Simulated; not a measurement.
# YRu2Ge2, HSE06: a self-consistent calculation at fixed positions

Program: an electronic-structure code (development build), plane waves with its own PAW datasets. The cell is strained, with displaced atoms. It was generated, and needn't be a real material.

## Input

Lengths are in Å, energies in eV and positions fractional. Keys for the starting density, mixing and convergence are left out.

```yaml
crystal:
  lattice:
    - [-0.037312, 4.063518, -0.123727]
    - [4.271725, -0.037312, 0.009206]
    - [2.106489, 2.157139, -5.049372]
  atoms:
    - { symbol: "Y", position: [0.021174, 0.99958, 0.991905] }
    - { symbol: Ru, position: [0.71139, 0.235597, 0.526113] }
    - { symbol: Ru, position: [0.251695, 0.758132, 0.499161] }
    - { symbol: Ge, position: [0.347705, 0.390331, 0.235379] }
    - { symbol: Ge, position: [0.584563, 0.603502, 0.78251] }
kpoints:
  mp_grid: { grid: [3, 3, 2], shift: [0, 0, 0] }
magnetization:
  spin_polarized: false
scf:
  occupations: { method: fermi_dirac }
hamiltonian:
  pseudopotentials: { kind: paw }
  xc: hse06
basis:
  ecutwfc: 420
```

## Result

The hybrid ran on the mesh above. Its free energy and density were then corrected to a 5×5×4 mesh, by adding the change that a PBE run showed between the two meshes.

- Free energy: -24206.5210 eV per cell, -4841.3042 eV per atom (its zero depends on the PAW datasets)
- Valence electrons: 71
- k-points at the start of the run: 10
- Spin: not polarised

Electrons near each atom are the smooth valence density's integral over a sphere (radii in Å: Y 1.40, Ru 1.40, Ge 1.40). The spheres may overlap, only waves up to 11 Å⁻¹ are summed, and the values aren't ionic charges.

| Atom | Electrons |
|---|---|
| Y 1 | 8.82 |
| Ru 2 | 15.36 |
| Ru 3 | 15.33 |
| Ge 4 | 13.49 |
| Ge 5 | 13.56 |

Long-wave Fourier components of the smooth valence density, as its integral over the cell times exp(-iG·r), in electrons:

| h k l | d, Å | Re | Im |
|---|---|---|---|
| 0 0 1 | 4.985 | -14.8 | 2.32 |
| 0 1 0 | 3.931 | -8.83 | -0.28 |
| 0 1 1 | 3.921 | -8.96 | 0.94 |
| 1 0 1 | 3.839 | -9.21 | -3.19 |
| 1 0 0 | 3.683 | -12.0 | -4.54 |
| 1 -1 0 | 2.968 | 4.85 | 1.14 |
| 1 1 1 | 2.916 | 5.04 | 1.88 |
| 1 0 2 | 2.649 | 14.2 | 0.74 |
| 0 1 -1 | 2.627 | 10.6 | 0.20 |
| 0 1 2 | 2.619 | 12.8 | -0.26 |
| 1 -1 1 | 2.603 | 24.9 | 0.43 |
| 1 1 2 | 2.562 | 23.0 | -0.23 |
| 1 -1 -1 | 2.501 | 20.8 | 2.32 |
| 1 0 -1 | 2.500 | 16.6 | 2.47 |

This state isn't known to be the ground state.
